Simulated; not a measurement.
# Ca2W2O8, r2SCAN: a self-consistent calculation at fixed positions

Program: an electronic-structure code (development build), plane waves with its own PAW datasets. The cell is a known structure type with other elements put in, at an estimated volume. It was generated, and needn't be a real material.

## Input

Lengths are in Å, energies in eV and positions fractional. Keys for the starting density, mixing and convergence are left out.

```yaml
crystal:
  lattice:
    - [4.801849, 3.02068, 0.0]
    - [4.801849, -3.02068, 0.0]
    - [0.192148, 0.0, -4.804888]
  atoms:
    - { symbol: Ca, position: [0.259, 0.259, 0.5142] }
    - { symbol: Ca, position: [0.741, 0.741, 0.4858] }
    - { symbol: W, position: [0.7716, 0.2284, 0.0] }
    - { symbol: W, position: [0.2284, 0.7716, 0.0] }
    - { symbol: O, position: [0.3953, 0.9055, 0.6988] }
    - { symbol: O, position: [0.0945, 0.6047, 0.3012] }
    - { symbol: O, position: [0.6047, 0.0945, 0.3012] }
    - { symbol: O, position: [0.9055, 0.3953, 0.6988] }
    - { symbol: O, position: [0.1141, 0.1141, 0.2209] }
    - { symbol: O, position: [0.8859, 0.8859, 0.7791] }
    - { symbol: O, position: [0.4023, 0.4023, 0.8025] }
    - { symbol: O, position: [0.5977, 0.5977, 0.1975] }
kpoints:
  mp_grid: { grid: [4, 4, 4], shift: [0.5, 0.5, 0.0] }
magnetization:
  spin_polarized: false
scf:
  occupations: { method: fermi_dirac }
  lower_state_search: "off"
hamiltonian:
  pseudopotentials: { kind: paw }
  xc: r2scan
basis:
  ecutwfc: 500
```

## Result

- Free energy: -28987.7599 eV per cell, -2415.6467 eV per atom (its zero depends on the PAW datasets)
- Energy extrapolated to zero smearing: -28987.7181 eV per cell
- Valence electrons: 96
- k-points at the start of the run: 22
- Spin: not polarised

Electrons near each atom are the smooth valence density's integral over a sphere (radii in Å: Ca 1.40, W 1.40, O 0.95). The spheres may overlap, only waves up to 11 Å⁻¹ are summed, and the values aren't ionic charges.

| Atom | Electrons |
|---|---|
| Ca 1 | 9.82 |
| Ca 2 | 9.82 |
| W 3 | 12.41 |
| W 4 | 12.41 |
| O 5 | 5.76 |
| O 6 | 5.76 |
| O 7 | 5.76 |
| O 8 | 5.76 |
| O 9 | 5.70 |
| O 10 | 5.70 |
| O 11 | 5.71 |
| O 12 | 5.71 |

Long-wave Fourier components of the smooth valence density, as its integral over the cell times exp(-iG·r), in electrons:

| h k l | d, Å | Re | Im |
|---|---|---|---|
| 0 1 0 | 5.112 | 1.63 | 0.00 |
| 1 0 0 | 5.112 | 1.63 | 0.00 |
| 0 0 1 | 4.805 | 3.67 | 0.00 |
| 1 1 0 | 4.798 | 3.39 | 0.00 |
| 0 1 1 | 3.539 | 2.32 | 0.00 |
| 1 0 1 | 3.539 | 2.32 | 0.00 |
| 1 1 1 | 3.465 | 31.6 | 0.00 |
| 0 1 -1 | 3.465 | 0.87 | 0.00 |
| 1 0 -1 | 3.465 | 0.87 | 0.00 |
| 1 1 -1 | 3.329 | 31.3 | 0.00 |
| 1 -1 0 | 3.021 | -2.17 | 0.00 |
| 1 2 0 | 2.827 | 0.76 | 0.00 |
| 2 1 0 | 2.827 | 0.76 | 0.00 |
| 1 -1 1 | 2.557 | -11.9 | 0.00 |

This state isn't known to be the ground state.
